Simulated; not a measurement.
# Si2Mo2PrC, r2SCAN: a self-consistent calculation at fixed positions

Program: an electronic-structure code (development build), plane waves with its own PAW datasets. The cell is strained, with displaced atoms. It was generated, and needn't be a real material.

## Input

Lengths are in Å, energies in eV and positions fractional. Keys for the starting density, mixing and convergence are left out.

```yaml
crystal:
  lattice:
    - [4.252899, -0.037685, -0.067203]
    - [-0.037685, 4.334962, 0.032169]
    - [-0.086267, 0.041295, 5.601395]
  atoms:
    - { symbol: Si, position: [0.518847, 0.464552, 0.258485] }
    - { symbol: Si, position: [0.528124, 0.42198, 0.697999] }
    - { symbol: Mo, position: [0.980298, 0.503476, 0.002858] }
    - { symbol: Mo, position: [0.530063, 0.031539, 0.983037] }
    - { symbol: Pr, position: [0.995414, 0.036307, 0.461803] }
    - { symbol: C, position: [0.031541, 0.004241, 0.981311] }
kpoints:
  mp_grid: { grid: [4, 4, 3], shift: [0.5, 0.0, 0.0] }
magnetization:
  spin_polarized: false
scf:
  occupations: { method: fermi_dirac }
  lower_state_search: standard
hamiltonian:
  pseudopotentials: { kind: paw }
  xc: r2scan
basis:
  ecutwfc: 500
```

## Result

- Free energy: -18414.1234 eV per cell, -3069.0206 eV per atom (its zero depends on the PAW datasets)
- Energy extrapolated to zero smearing: -18413.9535 eV per cell
- Valence electrons: 53
- k-points at the start of the run: 24
- Spin: not polarised

Electrons near each atom are the smooth valence density's integral over a sphere (radii in Å: Si 1.40, Mo 1.40, Pr 1.40, C 1.06). The spheres may overlap, only waves up to 11 Å⁻¹ are summed, and the values aren't ionic charges.

| Atom | Electrons |
|---|---|
| Si 1 | 3.66 |
| Si 2 | 3.62 |
| Mo 3 | 12.82 |
| Mo 4 | 12.98 |
| Pr 5 | 10.40 |
| C 6 | 3.87 |

Long-wave Fourier components of the smooth valence density, as its integral over the cell times exp(-iG·r), in electrons:

| h k l | d, Å | Re | Im |
|---|---|---|---|
| 0 0 1 | 5.599 | 16.0 | -1.09 |
| 0 1 0 | 4.334 | 6.91 | -5.43 |
| 1 0 0 | 4.251 | 7.06 | 3.52 |
| 0 1 1 | 3.451 | -3.18 | 0.19 |
| 1 0 -1 | 3.437 | -3.06 | 4.25 |
| 0 1 -1 | 3.404 | -3.44 | 0.01 |
| 1 0 1 | 3.336 | -3.16 | -0.32 |
| 1 -1 0 | 3.061 | -5.83 | -1.40 |
| 1 1 0 | 3.009 | -4.96 | 0.99 |
| 0 0 2 | 2.799 | 19.0 | 3.62 |
| 1 -1 -1 | 2.724 | -16.8 | -0.88 |
| 1 1 -1 | 2.664 | -14.8 | 3.66 |
| 1 -1 1 | 2.650 | -15.1 | -3.96 |
| 1 1 1 | 2.637 | -15.8 | 0.74 |

This state isn't known to be the ground state.
